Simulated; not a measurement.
# Sb4Nd2Ni4, r2SCAN: a self-consistent calculation at fixed positions

Program: an electronic-structure code (development build), plane waves with its own PAW datasets. The cell matches entry 1538980 of the Crystallography Open Database, at 1.022 times its volume per atom.

## Input

Lengths are in Å, energies in eV and positions fractional. Keys for the starting density, mixing and convergence are left out.

```yaml
crystal:
  lattice:
    - [-4.32587173, 4.32587173, 9.97619545]
    - [2.16293586, -2.16293586, 4.98809773]
    - [2.16293586, 2.16293586, -4.98809773]
  atoms:
    - { symbol: Sb, position: [0.1875, 0.375, 0.0] }
    - { symbol: Sb, position: [0.6875, 0.375, 0.0] }
    - { symbol: Sb, position: [0.3125, 0.625, 0.0] }
    - { symbol: Sb, position: [0.8125, 0.625, 0.0] }
    - { symbol: Nd, position: [0.0, 0.0, 0.0], spin: 3.0 }
    - { symbol: Nd, position: [0.5, 0.0, 0.0], spin: -3.0 }
    - { symbol: Ni, position: [0.375, 0.25, 0.5], spin: 2.0 }
    - { symbol: Ni, position: [0.875, 0.25, 0.5], spin: -2.0 }
    - { symbol: Ni, position: [0.125, 0.75, 0.5], spin: 2.0 }
    - { symbol: Ni, position: [0.625, 0.75, 0.5], spin: -2.0 }
kpoints:
  mp_grid: { grid: [3, 5, 6], shift: [0.5, 0.5, 0.0] }
magnetization:
  spin_polarized: true
scf:
  occupations: { method: fermi_dirac }
hamiltonian:
  pseudopotentials: { kind: paw }
  xc: r2scan
basis:
  ecutwfc: 500
```

## Result

- Free energy: -64073.4165 eV per cell, -6407.3416 eV per atom (its zero depends on the PAW datasets)
- Energy extrapolated to zero smearing: -64073.3112 eV per cell
- Valence electrons: 160
- k-points at the start of the run: 46
- Spin: collinear
- Total spin moment of the cell: about 0.0 μB

Electrons near each atom are the smooth valence density's integral over a sphere (radii in Å: Sb 1.40, Nd 1.40, Ni 1.38). The spheres may overlap, only waves up to 11 Å⁻¹ are summed, and the values aren't ionic charges. The spin moments are the program's own, from other spheres that don't overlap.

| Atom | Electrons | Spin moment, μB |
|---|---|---|
| Sb 1 | 13.59 | 0.00 |
| Sb 2 | 13.59 | 0.00 |
| Sb 3 | 13.59 | 0.00 |
| Sb 4 | 13.59 | 0.00 |
| Nd 5 | 11.61 | 3.35 |
| Nd 6 | 11.61 | -3.35 |
| Ni 7 | 17.90 | 0.02 |
| Ni 8 | 17.90 | -0.02 |
| Ni 9 | 17.90 | -0.02 |
| Ni 10 | 17.90 | 0.02 |

Long-wave Fourier components of the smooth valence density, as its integral over the cell times exp(-iG·r), in electrons:

| h k l | d, Å | Re | Im |
|---|---|---|---|
| 2 1 -1 | 4.988 | -44.2 | 0.00 |
| 0 1 -1 | 3.969 | -13.1 | 0.00 |
| 2 0 0 | 3.969 | -13.1 | 0.00 |
| 0 1 0 | 3.969 | -13.1 | 0.00 |
| 2 0 -1 | 3.969 | -13.1 | 0.00 |
| 2 -1 0 | 3.059 | -5.82 | 0.00 |
| 0 0 1 | 3.059 | -5.83 | 0.00 |
| 2 2 -2 | 2.636 | 33.4 | 0.00 |
| 4 1 -1 | 2.636 | 33.4 | 0.00 |
| 2 2 -1 | 2.636 | 33.4 | 0.00 |
| 4 1 -2 | 2.636 | 33.4 | 0.00 |
| 0 2 -1 | 2.608 | 61.6 | 0.00 |
| 2 1 -2 | 2.608 | 61.6 | 0.00 |
| 2 1 0 | 2.608 | 61.6 | 0.00 |

A later search on this cell and these settings reached a state 1.2 meV per atom lower, so the state above isn't the ground state. An open f shell has many self-consistent states, and a run often ends in a higher one.
